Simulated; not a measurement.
# Br8Ni2Mn4, LDA: a self-consistent calculation at fixed positions

Program: an electronic-structure code (development build), plane waves with its own PAW datasets. The cell is a known structure type with other elements put in, at an estimated volume. It was generated, and needn't be a real material.

## Input

Lengths are in Å, energies in eV and positions fractional. Keys for the starting density, mixing and convergence are left out.

```yaml
crystal:
  lattice:
    - [0.0, 5.736599, 5.736599]
    - [5.736599, 0.0, 5.736599]
    - [5.736599, 5.736599, 0.0]
  atoms:
    - { symbol: Br, position: [0.385, 0.385, 0.385] }
    - { symbol: Br, position: [0.405, 0.865, 0.865] }
    - { symbol: Br, position: [0.385, 0.385, 0.845] }
    - { symbol: Br, position: [0.865, 0.405, 0.865] }
    - { symbol: Br, position: [0.845, 0.385, 0.385] }
    - { symbol: Br, position: [0.865, 0.865, 0.865] }
    - { symbol: Br, position: [0.385, 0.845, 0.385] }
    - { symbol: Br, position: [0.865, 0.865, 0.405] }
    - { symbol: Ni, position: [0.0, 0.0, 0.0] }
    - { symbol: Ni, position: [0.25, 0.25, 0.25] }
    - { symbol: Mn, position: [0.625, 0.625, 0.625] }
    - { symbol: Mn, position: [0.125, 0.625, 0.625] }
    - { symbol: Mn, position: [0.625, 0.625, 0.125] }
    - { symbol: Mn, position: [0.625, 0.125, 0.625] }
kpoints:
  mp_grid: { grid: [3, 3, 3], shift: [0.0, 0.0, 0.0] }
magnetization:
  spin_polarized: false
scf:
  occupations: { method: fermi_dirac }
  lower_state_search: "off"
hamiltonian:
  pseudopotentials: { kind: paw }
  xc: lda
basis:
  ecutwfc: 420
```

## Result

- Free energy: -48452.5753 eV per cell, -3460.8982 eV per atom (its zero depends on the PAW datasets)
- Energy extrapolated to zero smearing: -48451.8958 eV per cell
- Valence electrons: 152
- k-points at the start of the run: 4
- Spin: not polarised

Electrons near each atom are the smooth valence density's integral over a sphere (radii in Å: Br 1.40, Ni 1.38, Mn 1.40). The spheres may overlap, only waves up to 11 Å⁻¹ are summed, and the values aren't ionic charges.

| Atom | Electrons |
|---|---|
| Br 1 | 6.00 |
| Br 2 | 6.00 |
| Br 3 | 6.00 |
| Br 4 | 6.00 |
| Br 5 | 6.00 |
| Br 6 | 6.00 |
| Br 7 | 6.00 |
| Br 8 | 6.00 |
| Ni 9 | 17.07 |
| Ni 10 | 17.07 |
| Mn 11 | 13.96 |
| Mn 12 | 13.96 |
| Mn 13 | 13.96 |
| Mn 14 | 13.96 |

Long-wave Fourier components of the smooth valence density, as its integral over the cell times exp(-iG·r), in electrons:

| h k l | d, Å | Re | Im |
|---|---|---|---|
| 0 0 1 | 6.624 | -5.61 | 5.61 |
| 0 1 0 | 6.624 | -5.61 | 5.61 |
| 1 0 0 | 6.624 | -5.61 | 5.61 |
| 1 1 1 | 6.624 | -5.61 | -5.61 |
| 0 1 -1 | 4.056 | 31.0 | 0.00 |
| 1 0 -1 | 4.056 | 31.0 | 0.00 |
| 1 1 2 | 4.056 | 31.0 | 0.00 |
| 1 2 1 | 4.056 | 31.0 | 0.00 |
| 1 -1 0 | 4.056 | 31.0 | 0.00 |
| 2 1 1 | 4.056 | 31.0 | 0.00 |
| 0 1 2 | 3.459 | 29.6 | 29.6 |
| 0 2 1 | 3.459 | 29.6 | 29.6 |
| 1 0 2 | 3.459 | 29.6 | 29.6 |
| 1 1 -1 | 3.459 | 29.6 | -29.6 |

This state isn't known to be the ground state.
